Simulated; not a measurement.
# Ru2TbSi2, PBE: a self-consistent calculation at fixed positions

Program: an electronic-structure code (development build), plane waves with its own PAW datasets. The cell is disordered. It was generated, and needn't be a real material.

## Input

Lengths are in Å, energies in eV and positions fractional. Keys for the starting density, mixing and convergence are left out.

```yaml
crystal:
  lattice:
    - [4.683503, -0.320153, -0.194336]
    - [-0.288172, 4.630007, -0.355089]
    - [0.347284, 0.470529, 4.313859]
  atoms:
    - { symbol: Ru, position: [0.634738, 0.389244, 0.613482] }
    - { symbol: Ru, position: [0.233927, 0.751662, 0.543242] }
    - { symbol: Tb, position: [0.73372, 0.82706, 0.096448] }
    - { symbol: Si, position: [0.017975, 0.362419, 0.228178] }
    - { symbol: Si, position: [0.275995, 0.102462, 0.949287] }
kpoints:
  mp_grid: { grid: [4, 4, 4], shift: [0.0, 0.5, 0.5] }
magnetization:
  spin_polarized: false
scf:
  occupations: { method: fermi_dirac }
  lower_state_search: "off"
hamiltonian:
  pseudopotentials: { kind: paw }
  xc: pbe
basis:
  ecutwfc: 420
```

## Result

- Free energy: -22966.7888 eV per cell, -4593.3578 eV per atom (its zero depends on the PAW datasets)
- Energy extrapolated to zero smearing: -22966.3651 eV per cell
- Valence electrons: 59
- k-points at the start of the run: 32
- Spin: not polarised

Electrons near each atom are the smooth valence density's integral over a sphere (radii in Å: Ru 1.40, Tb 1.40, Si 1.40). The spheres may overlap, only waves up to 11 Å⁻¹ are summed, and the values aren't ionic charges.

| Atom | Electrons |
|---|---|
| Ru 1 | 15.03 |
| Ru 2 | 15.02 |
| Tb 3 | 17.05 |
| Si 4 | 3.64 |
| Si 5 | 3.68 |

Long-wave Fourier components of the smooth valence density, as its integral over the cell times exp(-iG·r), in electrons:

| h k l | d, Å | Re | Im |
|---|---|---|---|
| 1 0 0 | 4.658 | -6.75 | 9.21 |
| 0 1 0 | 4.613 | -2.33 | 14.6 |
| 0 0 1 | 4.349 | -7.00 | 1.67 |
| 1 -1 0 | 3.509 | 0.08 | -5.11 |
| 1 0 1 | 3.236 | 8.07 | 7.96 |
| 0 1 1 | 3.215 | 18.4 | -4.08 |
| 1 0 -1 | 3.125 | -1.78 | 17.2 |
| 0 1 -1 | 3.116 | 4.25 | 10.2 |
| 1 1 0 | 3.087 | 6.98 | 2.25 |
| 1 -1 1 | 2.734 | 26.2 | 5.21 |
| 1 -1 -1 | 2.727 | 5.64 | 18.6 |
| 1 1 1 | 2.571 | -19.7 | 16.0 |
| 1 1 -1 | 2.467 | -23.5 | -9.70 |
| 2 0 0 | 2.329 | -17.0 | -10.5 |

This state isn't known to be the ground state.
